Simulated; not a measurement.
# PTmCo2, r2SCAN: a self-consistent calculation at fixed positions

Program: an electronic-structure code (development build), plane waves with its own PAW datasets. The cell is a known structure type with other elements put in, then strained and with its atoms displaced. It was generated, and needn't be a real material.

## Input

Lengths are in Å, energies in eV and positions fractional. Keys for the starting density, mixing and convergence are left out.

```yaml
crystal:
  lattice:
    - [0.075143, 2.937682, 3.024823]
    - [3.073127, -0.03772, 3.137686]
    - [3.067138, 3.044555, -0.031731]
  atoms:
    - { symbol: P, position: [0.90718, 0.072765, 0.011553] }
    - { symbol: Tm, position: [0.489986, 0.468906, 0.568593] }
    - { symbol: Co, position: [0.298997, 0.202198, 0.274859] }
    - { symbol: Co, position: [0.773903, 0.774446, 0.781812] }
kpoints:
  mp_grid: { grid: [5, 5, 5], shift: [0.5, 0.0, 0.0] }
magnetization:
  spin_polarized: false
scf:
  occupations: { method: fermi_dirac }
  lower_state_search: standard
hamiltonian:
  pseudopotentials: { kind: paw }
  xc: r2scan
basis:
  ecutwfc: 500
```

## Result

- Free energy: -23943.5514 eV per cell, -5985.8878 eV per atom (its zero depends on the PAW datasets)
- Energy extrapolated to zero smearing: -23943.3556 eV per cell
- Valence electrons: 62
- k-points at the start of the run: 63
- Spin: not polarised

Electrons near each atom are the smooth valence density's integral over a sphere (radii in Å: P 1.39, Tm 1.40, Co 1.39). The spheres may overlap, only waves up to 11 Å⁻¹ are summed, and the values aren't ionic charges.

| Atom | Electrons |
|---|---|
| P 1 | 4.89 |
| Tm 2 | 21.43 |
| Co 3 | 17.03 |
| Co 4 | 16.85 |

Long-wave Fourier components of the smooth valence density, as its integral over the cell times exp(-iG·r), in electrons:

| h k l | d, Å | Re | Im |
|---|---|---|---|
| 0 1 0 | 3.575 | -8.64 | -4.00 |
| 0 0 1 | 3.568 | -12.7 | 6.96 |
| 1 1 1 | 3.518 | -19.0 | 4.61 |
| 1 0 0 | 3.404 | -17.1 | 0.66 |
| 1 1 0 | 3.094 | -7.70 | 8.38 |
| 0 1 1 | 3.031 | -7.53 | -2.09 |
| 1 0 1 | 3.007 | -6.97 | 5.28 |
| 0 1 -1 | 2.210 | 30.5 | 12.2 |
| 1 2 1 | 2.195 | 31.6 | -4.90 |
| 1 1 2 | 2.161 | 28.3 | -16.9 |
| 1 0 -1 | 2.136 | 31.3 | 5.01 |
| 1 -1 0 | 2.110 | 30.4 | -7.01 |
| 2 1 1 | 2.107 | 29.2 | -11.8 |
| 1 2 0 | 1.893 | -16.3 | -4.30 |

This state isn't known to be the ground state.
